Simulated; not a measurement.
# Tl4Sb4S8, PBE: a self-consistent calculation at fixed positions

Program: an electronic-structure code (development build), plane waves with its own PAW datasets. The cell is strained, with displaced atoms. It was generated, and needn't be a real material.

## Input

Lengths are in Å, energies in eV and positions fractional. Keys for the starting density, mixing and convergence are left out.

```yaml
crystal:
  lattice:
    - [6.106328, 0.06619, -0.009045]
    - [-1.367936, 6.028907, 0.007784]
    - [-1.769616, -2.767155, 11.045852]
  atoms:
    - { symbol: Tl, position: [0.558193, 0.314134, 0.66454] }
    - { symbol: Tl, position: [0.441011, 0.699251, 0.346834] }
    - { symbol: Tl, position: [0.098669, 0.283579, 0.915265] }
    - { symbol: Tl, position: [0.895786, 0.710454, 0.079784] }
    - { symbol: Sb, position: [0.588585, 0.216004, 0.160907] }
    - { symbol: Sb, position: [0.391186, 0.767942, 0.844323] }
    - { symbol: Sb, position: [0.027722, 0.219529, 0.400856] }
    - { symbol: Sb, position: [0.967338, 0.786642, 0.592121] }
    - { symbol: S, position: [0.410662, 0.817576, 0.096455] }
    - { symbol: S, position: [0.590688, 0.171056, 0.899739] }
    - { symbol: S, position: [0.99993, 0.225255, 0.176515] }
    - { symbol: S, position: [0.001659, 0.785474, 0.825704] }
    - { symbol: S, position: [0.637356, 0.238153, 0.384137] }
    - { symbol: S, position: [0.36185, 0.769395, 0.619751] }
    - { symbol: S, position: [0.976555, 0.819352, 0.360069] }
    - { symbol: S, position: [0.006327, 0.192485, 0.641291] }
kpoints:
  mp_grid: { grid: [3, 3, 2], shift: [0.5, 0.0, 0.5] }
magnetization:
  spin_polarized: false
scf:
  occupations: { method: fermi_dirac }
  lower_state_search: "off"
hamiltonian:
  pseudopotentials: { kind: paw }
  xc: pbe
basis:
  ecutwfc: 420
```

## Result

- Free energy: -78935.7038 eV per cell, -4933.4815 eV per atom (its zero depends on the PAW datasets)
- Energy extrapolated to zero smearing: -78935.7032 eV per cell
- Valence electrons: 160
- k-points at the start of the run: 9
- Spin: not polarised

Electrons near each atom are the smooth valence density's integral over a sphere (radii in Å: Tl 1.40, Sb 1.40, S 1.32). The spheres may overlap, only waves up to 11 Å⁻¹ are summed, and the values aren't ionic charges.

| Atom | Electrons |
|---|---|
| Tl 1 | 11.17 |
| Tl 2 | 11.16 |
| Tl 3 | 11.19 |
| Tl 4 | 11.17 |
| Sb 5 | 13.09 |
| Sb 6 | 13.10 |
| Sb 7 | 13.14 |
| Sb 8 | 13.09 |
| S 9 | 5.32 |
| S 10 | 5.29 |
| S 11 | 5.33 |
| S 12 | 5.36 |
| S 13 | 5.38 |
| S 14 | 5.36 |
| S 15 | 5.36 |
| S 16 | 5.32 |

Long-wave Fourier components of the smooth valence density, as its integral over the cell times exp(-iG·r), in electrons:

| h k l | d, Å | Re | Im |
|---|---|---|---|
| 0 0 1 | 11.046 | -1.11 | 0.27 |
| 0 1 0 | 5.866 | 7.75 | 0.22 |
| 1 0 0 | 5.839 | 6.34 | -0.19 |
| 0 1 -1 | 5.790 | 9.55 | 1.10 |
| 1 0 -1 | 5.673 | -21.5 | -1.38 |
| 0 0 2 | 5.523 | -2.48 | 1.80 |
| 1 -1 0 | 4.779 | -8.62 | 0.65 |
| 1 0 1 | 4.768 | 2.11 | -0.69 |
| 0 1 1 | 4.731 | -11.0 | -1.21 |
| 0 1 -2 | 4.613 | -0.72 | 3.19 |
| 1 0 -2 | 4.508 | 0.62 | -0.45 |
| 1 -1 1 | 4.427 | -5.41 | 0.00 |
| 1 -1 -1 | 4.346 | -18.3 | -0.83 |
| 1 1 -1 | 3.854 | -13.6 | -2.23 |

This state isn't known to be the ground state.
